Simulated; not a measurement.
# ScNi, r2SCAN: a self-consistent calculation at fixed positions

Program: an electronic-structure code (development build), plane waves with its own PAW datasets. The cell is a known structure type with other elements put in, then strained and with its atoms displaced. It was generated, and needn't be a real material.

## Input

Lengths are in Å, energies in eV and positions fractional. Keys for the starting density, mixing and convergence are left out.

```yaml
crystal:
  lattice:
    - [3.10985, -0.007006, 0.011102]
    - [-0.007006, 3.12522, -0.065187]
    - [0.011102, -0.065187, 3.046867]
  atoms:
    - { symbol: Sc, position: [0.506606, 0.495477, 0.451222] }
    - { symbol: Ni, position: [0.999995, 0.060327, 0.969661] }
kpoints:
  mp_grid: { grid: [6, 6, 6], shift: [0.5, 0.5, 0.5] }
magnetization:
  spin_polarized: false
scf:
  occupations: { method: fermi_dirac }
  lower_state_search: "off"
hamiltonian:
  pseudopotentials: { kind: paw }
  xc: r2scan
basis:
  ecutwfc: 500
```

## Result

- Free energy: -7986.6511 eV per cell, -3993.3255 eV per atom (its zero depends on the PAW datasets)
- Energy extrapolated to zero smearing: -7986.6140 eV per cell
- Valence electrons: 29
- k-points at the start of the run: 108
- Spin: not polarised

Electrons near each atom are the smooth valence density's integral over a sphere (radii in Å: Sc 1.40, Ni 1.38). The spheres may overlap, only waves up to 11 Å⁻¹ are summed, and the values aren't ionic charges.

| Atom | Electrons |
|---|---|
| Sc 1 | 9.77 |
| Ni 2 | 17.82 |

Long-wave Fourier components of the smooth valence density, as the integral over the cell of the density times exp(-iG·r), in electrons:

| h k l | d, Å | Re | Im |
|---|---|---|---|
| 0 1 0 | 3.123 | 6.40 | -5.37 |
| 1 0 0 | 3.110 | 7.40 | 0.27 |
| 0 0 1 | 3.045 | 7.44 | 0.67 |
| 0 1 -1 | 2.228 | 14.1 | -7.42 |
| 1 -1 0 | 2.208 | 15.1 | 3.87 |
| 1 1 0 | 2.199 | 15.0 | -4.24 |
| 1 0 1 | 2.183 | 15.4 | 3.31 |
| 1 0 -1 | 2.168 | 15.2 | -3.64 |
| 0 1 1 | 2.136 | 15.0 | -0.63 |
| 1 -1 1 | 1.818 | 4.59 | 4.32 |
| 1 1 -1 | 1.804 | 4.65 | -4.01 |
| 1 1 1 | 1.762 | 5.88 | -2.71 |
| 1 -1 -1 | 1.759 | 5.96 | 2.96 |
| 0 2 0 | 1.562 | 8.56 | -5.51 |

This state isn't known to be the ground state. Spin polarisation was switched off, and a magnetic state may lie much lower.
